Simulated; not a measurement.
# SSb2N2, LDA: a self-consistent calculation at fixed positions

Program: an electronic-structure code (development build), plane waves with its own PAW datasets. The cell is a known structure type with other elements put in, at an estimated volume. It was generated, and needn't be a real material.

## Input

Lengths are in Å, energies in eV and positions fractional. Keys for the starting density, mixing and convergence are left out.

```yaml
crystal:
  lattice:
    - [0.764573, -3.570973, 0.0]
    - [0.764573, -1.703635, -3.138392]
    - [7.95692, 3.570973, 0.0]
  atoms:
    - { symbol: S, position: [0.0, 0.0, 0.0] }
    - { symbol: Sb, position: [0.784, 0.608, 0.176] }
    - { symbol: Sb, position: [0.216, 0.392, 0.824] }
    - { symbol: "N", position: [0.576, 0.212, 0.364] }
    - { symbol: "N", position: [0.424, 0.788, 0.636] }
kpoints:
  mp_grid: { grid: [6, 6, 2], shift: [0.0, 0.0, 0.5] }
magnetization:
  spin_polarized: false
scf:
  occupations: { method: fermi_dirac }
  lower_state_search: "off"
hamiltonian:
  pseudopotentials: { kind: paw }
  xc: lda
basis:
  ecutwfc: 420
```

## Result

- Free energy: -14280.2324 eV per cell, -2856.0465 eV per atom (its zero depends on the PAW datasets)
- Energy extrapolated to zero smearing: -14280.1864 eV per cell
- Valence electrons: 46
- k-points at the start of the run: 21
- Spin: not polarised

Electrons near each atom are the smooth valence density's integral over a sphere (radii in Å: S 1.32, Sb 1.40, N 1.02). The spheres may overlap, only waves up to 11 Å⁻¹ are summed, and the values aren't ionic charges.

| Atom | Electrons |
|---|---|
| S 1 | 5.60 |
| Sb 2 | 13.01 |
| Sb 3 | 13.01 |
| N 4 | 4.20 |
| N 5 | 4.20 |

Long-wave Fourier components of the smooth valence density, as its integral over the cell times exp(-iG·r), in electrons:

| h k l | d, Å | Re | Im |
|---|---|---|---|
| 0 0 1 | 8.463 | 11.3 | 0.00 |
| 0 0 2 | 4.231 | -10.4 | 0.00 |
| 0 1 0 | 3.138 | -9.81 | 0.00 |
| 1 0 -1 | 3.138 | -9.81 | 0.00 |
| 1 1 0 | 3.138 | -9.81 | 0.00 |
| 0 1 1 | 3.069 | 0.57 | 0.00 |
| 1 0 0 | 3.069 | 0.57 | 0.00 |
| 1 1 -1 | 3.069 | 0.57 | 0.00 |
| 0 1 -1 | 2.831 | -9.38 | 0.00 |
| 1 0 -2 | 2.831 | -9.38 | 0.00 |
| 1 1 1 | 2.831 | -9.38 | 0.00 |
| 0 0 3 | 2.821 | -9.04 | 0.00 |
| 0 1 2 | 2.684 | 23.0 | 0.00 |
| 1 0 1 | 2.684 | 23.0 | 0.00 |

This state isn't known to be the ground state.
